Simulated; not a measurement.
# Ti2As2Te2, r2SCANh: a self-consistent calculation at fixed positions

Program: an electronic-structure code (development build), plane waves with its own PAW datasets. The cell matches entry 4313611 of the Crystallography Open Database, at 1.011 times its volume per atom.

## Input

Lengths are in Å, energies in eV and positions fractional. Keys for the starting density, mixing and convergence are left out.

```yaml
crystal:
  lattice:
    - [0.0, 5.268603, 0.0]
    - [3.586275, 0.0, 0.0]
    - [1.793138, 2.634301, -6.420768]
  atoms:
    - { symbol: Ti, position: [0.11847, 0.61847, 0.76306] }
    - { symbol: Ti, position: [0.88153, 0.38153, 0.23694] }
    - { symbol: As, position: [0.25672, 0.0, 0.0] }
    - { symbol: As, position: [0.74328, 0.0, 0.0] }
    - { symbol: Te, position: [0.29073, 0.29073, 0.41854] }
    - { symbol: Te, position: [0.70927, 0.70927, 0.58146] }
kpoints:
  mp_grid: { grid: [2, 3, 2], shift: [0, 0, 0] }
magnetization:
  spin_polarized: false
scf:
  occupations: { method: fermi_dirac }
hamiltonian:
  pseudopotentials: { kind: paw }
  xc: r2scanh
basis:
  ecutwfc: 500
```

## Result

The hybrid ran on the mesh above. Its free energy and density were then corrected to a 4×5×3 mesh, by adding the change that an r2SCAN run showed between the two meshes.

- Free energy: -28730.2426 eV per cell, -4788.3738 eV per atom (its zero depends on the PAW datasets)
- Valence electrons: 86
- k-points at the start of the run: 6
- Spin: not polarised

Electrons near each atom are the smooth valence density's integral over a sphere (radii in Å: Ti 1.40, As 1.40, Te 1.40). The spheres may overlap, only waves up to 11 Å⁻¹ are summed, and the values aren't ionic charges.

| Atom | Electrons |
|---|---|
| Ti 1 | 10.83 |
| Ti 2 | 10.83 |
| As 3 | 14.18 |
| As 4 | 14.18 |
| Te 5 | 14.21 |
| Te 6 | 14.21 |

Long-wave Fourier components of the smooth valence density, as its integral over the cell times exp(-iG·r), in electrons:

| h k l | d, Å | Re | Im |
|---|---|---|---|
| 0 0 1 | 6.421 | 4.46 | 0.00 |
| 1 0 0 | 4.874 | 6.69 | 0.00 |
| 1 0 1 | 4.874 | 6.69 | 0.00 |
| 0 1 1 | 3.454 | 4.72 | 0.00 |
| 0 1 0 | 3.454 | 4.72 | 0.00 |
| 1 0 -1 | 3.322 | 3.72 | 0.00 |
| 1 0 2 | 3.322 | 3.72 | 0.00 |
| 0 0 2 | 3.210 | 16.3 | 0.00 |
| 1 1 1 | 2.965 | 3.46 | 0.00 |
| 1 -1 0 | 2.965 | 3.46 | 0.00 |
| 0 1 2 | 2.749 | 39.1 | 0.00 |
| 0 1 -1 | 2.749 | 39.1 | 0.00 |
| 1 -1 -1 | 2.692 | -16.6 | 0.00 |
| 1 1 0 | 2.692 | -16.6 | 0.00 |

This state isn't known to be the ground state.
